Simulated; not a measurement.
# MoCaRb2F6, r2SCAN: a self-consistent calculation at fixed positions

Program: an electronic-structure code (development build), plane waves with its own PAW datasets. The cell is a crystal's, with a point defect. It was generated, and needn't be a real material.

## Input

Lengths are in Å, energies in eV and positions fractional. Keys for the starting density, mixing and convergence are left out.

```yaml
crystal:
  lattice:
    - [0.100898, 4.25303, 4.21561]
    - [4.420809, 0.013978, 4.30253]
    - [4.362263, 4.281404, 0.072524]
  atoms:
    - { symbol: Mo, position: [0.982504, 0.998659, 0.977136] }
    - { symbol: Ca, position: [0.515569, 0.461786, 0.500886] }
    - { symbol: Rb, position: [0.260439, 0.259656, 0.244965] }
    - { symbol: Rb, position: [0.750118, 0.769515, 0.722462] }
    - { symbol: F, position: [0.779238, 0.233574, 0.223806] }
    - { symbol: F, position: [0.234937, 0.755933, 0.240307] }
    - { symbol: F, position: [0.204771, 0.805549, 0.765602] }
    - { symbol: F, position: [0.791856, 0.243199, 0.748335] }
    - { symbol: F, position: [0.219932, 0.22403, 0.787327] }
    - { symbol: F, position: [0.816231, 0.762449, 0.247321] }
kpoints:
  mp_grid: { grid: [4, 4, 4], shift: [0.0, 0.5, 0.5] }
magnetization:
  spin_polarized: false
scf:
  occupations: { method: fermi_dirac, width: 0.0108 }
  lower_state_search: "off"
hamiltonian:
  pseudopotentials: { kind: paw }
  xc: r2scan
basis:
  ecutwfc: 500
```

## Result

- Free energy: -18209.7469 eV per cell, -1820.9747 eV per atom (its zero depends on the PAW datasets)
- Energy extrapolated to zero smearing: -18209.7433 eV per cell
- Valence electrons: 84
- k-points at the start of the run: 32
- Spin: not polarised

Electrons near each atom are the smooth valence density's integral over a sphere (radii in Å: Mo 1.40, Ca 1.40, Rb 1.40, F 0.96). The spheres may overlap, only waves up to 11 Å⁻¹ are summed, and the values aren't ionic charges.

| Atom | Electrons |
|---|---|
| Mo 1 | 14.48 |
| Ca 2 | 8.59 |
| Rb 3 | 7.49 |
| Rb 4 | 7.49 |
| F 5 | 6.77 |
| F 6 | 6.75 |
| F 7 | 6.90 |
| F 8 | 6.89 |
| F 9 | 6.80 |
| F 10 | 6.90 |

Long-wave Fourier components of the smooth valence density, as its integral over the cell times exp(-iG·r), in electrons:

| h k l | d, Å | Re | Im |
|---|---|---|---|
| 1 1 1 | 5.006 | 11.4 | 0.80 |
| 0 1 0 | 4.985 | 8.94 | -2.06 |
| 0 0 1 | 4.895 | 5.96 | 1.30 |
| 1 0 0 | 4.852 | 11.9 | 1.46 |
| 0 1 1 | 4.339 | 18.7 | 3.75 |
| 1 0 1 | 4.260 | 17.4 | -0.06 |
| 1 1 0 | 4.221 | 19.0 | 2.58 |
| 1 2 1 | 3.083 | 12.3 | 5.96 |
| 1 1 2 | 3.055 | 10.2 | 1.62 |
| 1 -1 0 | 3.025 | 11.5 | -3.04 |
| 0 1 -1 | 3.004 | 10.9 | -4.25 |
| 2 1 1 | 2.993 | 12.8 | 6.68 |
| 1 0 -1 | 2.970 | 11.9 | -3.28 |
| 1 2 2 | 2.639 | 0.50 | 0.79 |

This state isn't known to be the ground state.
